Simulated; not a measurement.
# SnF2N2H4, a composed functional: a self-consistent calculation at fixed positions

Program: an electronic-structure code (development build), plane waves with its own PAW datasets. The cell is a slab in vacuum. It was generated, and needn't be a real material.

## Input

Lengths are in Å, energies in eV and positions fractional. Keys for the starting density, mixing and convergence are left out.

```yaml
crystal:
  lattice:
    - [5.645328, 0.0, 0.0]
    - [-0.753238, -3.166578, 0.0]
    - [0.0, 0.0, 17.247882]
  atoms:
    - { symbol: Sn, position: [0.099628, 0.054424, 0.10027] }
    - { symbol: F, position: [0.786092, 0.891893, 0.027103] }
    - { symbol: F, position: [0.424293, 0.179592, 0.169583] }
    - { symbol: "N", position: [0.249363, 0.604647, 0.03258] }
    - { symbol: "N", position: [0.968564, 0.462477, 0.16538] }
    - { symbol: H, position: [0.505949, 0.685678, 0.260638] }
    - { symbol: H, position: [0.028546, 0.451168, 0.229338] }
    - { symbol: H, position: [0.431602, 0.724283, 0.035583] }
    - { symbol: H, position: [0.770061, 0.353592, 0.161739] }
kpoints:
  mp_grid: { grid: [4, 6, 1], shift: [0.0, 0.0, 0.0] }
magnetization:
  spin_polarized: false
scf:
  occupations: { method: fermi_dirac, width: 0.0139 }
  lower_state_search: "off"
hamiltonian:
  pseudopotentials: { kind: paw }
  xc: { exchange: b88, correlation: lda }
basis:
  ecutwfc: 420
```

## Result

- Free energy: -8584.3141 eV per cell, -953.8127 eV per atom (its zero depends on the PAW datasets)
- Energy extrapolated to zero smearing: -8584.3102 eV per cell
- Valence electrons: 42
- k-points at the start of the run: 14
- Spin: not polarised

Electrons near each atom are the smooth valence density's integral over a sphere (radii in Å: Sn 1.40, F 0.96, N 1.02, H 0.66). The spheres may overlap, only waves up to 11 Å⁻¹ are summed, and the values aren't ionic charges.

| Atom | Electrons |
|---|---|
| Sn 1 | 12.52 |
| F 2 | 6.67 |
| F 3 | 6.65 |
| N 4 | 4.91 |
| N 5 | 5.21 |
| H 6 | 0.42 |
| H 7 | 0.74 |
| H 8 | 0.96 |
| H 9 | 0.82 |

Long-wave Fourier components of the smooth valence density, as its integral over the cell times exp(-iG·r), in electrons:

| h k l | d, Å | Re | Im |
|---|---|---|---|
| 0 0 1 | 17.248 | 30.2 | -23.5 |
| 0 0 2 | 8.624 | 7.51 | -27.6 |
| 0 0 3 | 5.749 | -5.57 | -15.5 |
| 1 0 0 | 5.492 | 8.52 | -6.42 |
| 1 0 1 | 5.233 | 2.65 | -8.22 |
| 1 0 -1 | 5.233 | 12.8 | -0.18 |
| 1 0 2 | 4.633 | -2.33 | -6.84 |
| 1 0 -2 | 4.633 | 11.3 | 8.36 |
| 0 0 4 | 4.312 | -4.15 | -3.45 |
| 1 0 3 | 3.971 | -5.46 | -3.33 |
| 1 0 -3 | 3.971 | 3.94 | 13.3 |
| 0 0 5 | 3.450 | 2.73 | -0.42 |
| 1 0 4 | 3.392 | -5.99 | 0.83 |
| 1 0 -4 | 3.392 | -3.99 | 11.8 |

This state isn't known to be the ground state.
